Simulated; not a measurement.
# RuCl2, CAM-B3LYP: a self-consistent calculation at fixed positions

Program: an electronic-structure code (development build), plane waves with its own PAW datasets. The cell is a known structure type with other elements put in, then strained and with its atoms displaced. It was generated, and needn't be a real material.

## Input

Lengths are in Å, energies in eV and positions fractional. Keys for the starting density, mixing and convergence are left out.

```yaml
crystal:
  lattice:
    - [3.621691, 0.057682, -0.070554]
    - [-1.760891, 3.039805, 0.028586]
    - [-0.150792, -2.058626, 5.775443]
  atoms:
    - { symbol: Ru, position: [0.053832, 0.032873, 0.003698], spin: 2.0 }
    - { symbol: Cl, position: [0.23224, 0.499609, 0.760627], spin: 0.0 }
    - { symbol: Cl, position: [0.705868, 0.486592, 0.223599], spin: 0.0 }
kpoints:
  mp_grid: { grid: [4, 4, 2], shift: [0, 0, 0] }
magnetization:
  spin_polarized: true
scf:
  occupations: { method: gaussian, width: 0.1161 }
hamiltonian:
  pseudopotentials: { kind: paw }
  xc: cam_b3lyp
basis:
  ecutwfc: 420
```

## Result

The hybrid ran on the mesh above. Its free energy and density were then corrected to a 6×6×3 mesh, by adding the change that a BLYP run showed between the two meshes.

- Free energy: -8066.0863 eV per cell, -2688.6954 eV per atom (its zero depends on the PAW datasets)
- Valence electrons: 30
- k-points at the start of the run: 20
- Spin: collinear, with every site's spin moment under 0.01 μB

Electrons near each atom are the smooth valence density's integral over a sphere (radii in Å: Ru 1.40, Cl 1.28). The spheres may overlap, only waves up to 11 Å⁻¹ are summed, and the values aren't ionic charges.

| Atom | Electrons |
|---|---|
| Ru 1 | 15.09 |
| Cl 2 | 6.30 |
| Cl 3 | 6.40 |

Long-wave Fourier components of the smooth valence density, as its integral over the cell times exp(-iG·r), in electrons:

| h k l | d, Å | Re | Im |
|---|---|---|---|
| 0 0 1 | 5.768 | 15.0 | -0.24 |
| 1 0 0 | 3.090 | 8.71 | -3.38 |
| 1 -1 0 | 3.043 | 9.97 | -1.24 |
| 0 1 -1 | 3.022 | 9.01 | -1.76 |
| 1 0 -1 | 3.005 | 2.24 | -4.08 |
| 0 1 0 | 2.888 | 2.52 | -2.24 |
| 0 0 2 | 2.884 | 2.99 | -1.07 |
| 1 -1 1 | 2.868 | 2.81 | -2.76 |
| 1 -1 -1 | 2.544 | 13.3 | -0.37 |
| 1 0 1 | 2.509 | 12.3 | -1.68 |
| 0 1 -2 | 2.506 | 12.9 | -1.56 |
| 1 0 -2 | 2.378 | 6.48 | -2.29 |
| 0 1 1 | 2.292 | 6.30 | -1.73 |
| 1 -1 2 | 2.262 | 5.80 | -1.57 |

This state isn't known to be the ground state.
